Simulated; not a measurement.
# InSiTe3, BLYP: a self-consistent calculation at fixed positions

Program: an electronic-structure code (development build), plane waves with its own PAW datasets. The cell is strained, with displaced atoms. It was generated, and needn't be a real material.

## Input

Lengths are in Å, energies in eV and positions fractional. Keys for the starting density, mixing and convergence are left out.

```yaml
crystal:
  lattice:
    - [3.545543, 6.103026, 0.080588]
    - [-3.402517, 6.02045, 0.082493]
    - [-0.001922, 0.094944, 7.16422]
  atoms:
    - { symbol: In, position: [0.333242, 0.332946, 0.507151] }
    - { symbol: Si, position: [0.997717, 0.008028, 0.346641] }
    - { symbol: Te, position: [0.000286, 0.64986, 0.227669] }
    - { symbol: Te, position: [0.3382, 0.006727, 0.234048] }
    - { symbol: Te, position: [0.659533, 0.339844, 0.233668] }
kpoints:
  mp_grid: { grid: [3, 3, 3], shift: [0.0, 0.0, 0.5] }
magnetization:
  spin_polarized: false
scf:
  occupations: { method: fermi_dirac }
  lower_state_search: "off"
hamiltonian:
  pseudopotentials: { kind: paw }
  xc: blyp
basis:
  ecutwfc: 420
```

## Result

- Free energy: -27244.1739 eV per cell, -5448.8348 eV per atom (its zero depends on the PAW datasets)
- Energy extrapolated to zero smearing: -27244.0830 eV per cell
- Valence electrons: 65
- k-points at the start of the run: 14
- Spin: not polarised

Electrons near each atom are the smooth valence density's integral over a sphere (radii in Å: In 1.40, Si 1.40, Te 1.40). The spheres may overlap, only waves up to 11 Å⁻¹ are summed, and the values aren't ionic charges.

| Atom | Electrons |
|---|---|
| In 1 | 11.35 |
| Si 2 | 3.18 |
| Te 3 | 14.02 |
| Te 4 | 14.06 |
| Te 5 | 14.08 |

Long-wave Fourier components of the smooth valence density, as the integral over the cell of the density times exp(-iG·r), in electrons:

| h k l | d, Å | Re | Im |
|---|---|---|---|
| 0 0 1 | 7.162 | -8.36 | -44.8 |
| 1 0 0 | 6.089 | -3.58 | -9.65 |
| 1 1 0 | 6.059 | -4.80 | 9.24 |
| 0 1 0 | 5.966 | -4.41 | -10.7 |
| 1 1 1 | 4.688 | 2.67 | -8.52 |
| 1 0 1 | 4.668 | 4.52 | 7.38 |
| 0 1 1 | 4.616 | 2.61 | 8.38 |
| 1 0 -1 | 4.611 | 3.85 | 9.83 |
| 1 1 -1 | 4.566 | 4.07 | -7.85 |
| 0 1 -1 | 4.553 | 3.99 | 9.47 |
| 0 0 2 | 3.581 | -23.4 | -6.48 |
| 2 1 0 | 3.528 | -6.26 | 27.4 |
| 1 -1 0 | 3.473 | -5.89 | -27.2 |
| 1 2 0 | 3.456 | -5.16 | -27.5 |

This state isn't known to be the ground state.
